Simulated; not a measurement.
# SnCoS4Cu2, LDA +U: a self-consistent calculation at fixed positions

Program: an electronic-structure code (development build), plane waves with its own PAW datasets. The cell matches entry 1533607 of the Crystallography Open Database, at 1.041 times its volume per atom.

## Input

Lengths are in Å, energies in eV and positions fractional. Keys for the starting density, mixing and convergence are left out.

```yaml
crystal:
  lattice:
    - [-2.73433741, 2.73433741, 5.46755993]
    - [2.73433741, -2.73433741, 5.46755993]
    - [2.73433741, 2.73433741, -5.46755993]
  atoms:
    - { symbol: Sn, position: [0.5, 0.5, 0.0] }
    - { symbol: Co, position: [0.0, 0.0, 0.0], spin: 3, spin_axis: [-0.5, 0.86602, 0.0] }
    - { symbol: S, position: [0.3753, 0.3753, 0.4842] }
    - { symbol: S, position: [0.6247, 0.1089, 0.0] }
    - { symbol: S, position: [0.8911, 0.8911, 0.5158] }
    - { symbol: S, position: [0.1089, 0.6247, 0.0] }
    - { symbol: Cu, position: [0.75, 0.25, 0.5], spin: 1, spin_axis: [1.0, 3.0e-05, 0.0] }
    - { symbol: Cu, position: [0.25, 0.75, 0.5], spin: 1, spin_axis: [-0.50003, 0.86601, 0.0] }
kpoints:
  mp_grid: { grid: [4, 4, 5], shift: [0.0, 0.0, 0.5] }
magnetization:
  noncollinear: true
  spin_orbit: false
scf:
  occupations: { method: fermi_dirac }
hamiltonian:
  pseudopotentials: { kind: paw }
  xc: lda
  hubbard:
    projectors: all-electron-ortho-atomic
    sites: [{ species: Cu, l: d, u: 6.19, j: 0.63 }]
basis:
  ecutwfc: 420
```

## Result

- Free energy: -27532.6527 eV per cell, -3441.5816 eV per atom (its zero depends on the PAW datasets)
- Energy extrapolated to zero smearing: -27532.5999 eV per cell
- Valence electrons: 93
- k-points at the start of the run: 80
- Spin: spinor wavefunctions
- Total spin moment of the cell: about (-1.4, 2.6, 0.0) μB

Electrons near each atom are the smooth valence density's integral over a sphere (radii in Å: Sn 1.40, Co 1.39, S 1.32, Cu 1.40). The spheres may overlap, only waves up to 11 Å⁻¹ are summed, and the values aren't ionic charges. The spin moments are the program's own, under a smooth weight round each atom that overlaps its neighbours', so an atom can show some of a neighbour's spin and they needn't add up to the total.

| Atom | Electrons | Spin moment (x, y, z), μB |
|---|---|---|
| Sn 1 | 12.33 | -0.01, 0.01, 0.00 |
| Co 2 | 16.40 | -1.03, 1.83, 0.00 |
| S 3 | 5.36 | -0.05, 0.09, 0.00 |
| S 4 | 5.36 | -0.05, 0.09, 0.00 |
| S 5 | 5.36 | -0.05, 0.09, 0.00 |
| S 6 | 5.36 | -0.05, 0.09, 0.00 |
| Cu 7 | 18.81 | -0.03, 0.06, 0.00 |
| Cu 8 | 18.81 | -0.03, 0.06, 0.00 |

Eigenvalues of the Hubbard occupation matrices (spin and orbital together):

- Cu 7 3d: 0.97 0.98 0.98 0.98 0.99 0.99 0.99 0.99 0.99 0.99
- Cu 8 3d: 0.97 0.98 0.98 0.98 0.99 0.99 0.99 0.99 0.99 0.99

Long-wave Fourier components of the smooth valence density, as its integral over the cell times exp(-iG·r), in electrons:

| h k l | d, Å | Re | Im |
|---|---|---|---|
| 1 1 -1 | 5.468 | -9.98 | 0.00 |
| 0 1 0 | 4.891 | 4.56 | 0.00 |
| 0 1 -1 | 4.891 | 4.57 | 0.00 |
| 1 0 0 | 4.891 | 4.56 | 0.00 |
| 1 0 -1 | 4.891 | 4.57 | 0.00 |
| 0 0 1 | 3.867 | -8.57 | 0.00 |
| 1 -1 0 | 3.867 | -8.57 | 0.00 |
| 0 2 -1 | 3.157 | 51.1 | -11.2 |
| 1 1 0 | 3.157 | 51.1 | 11.2 |
| 2 0 -1 | 3.157 | 51.1 | -11.2 |
| 1 1 -2 | 3.157 | 51.1 | 11.2 |
| 1 2 -2 | 3.033 | 4.04 | 0.00 |
| 1 2 -1 | 3.033 | 4.04 | 0.00 |
| 2 1 -2 | 3.033 | 4.04 | 0.00 |

This state isn't known to be the ground state.
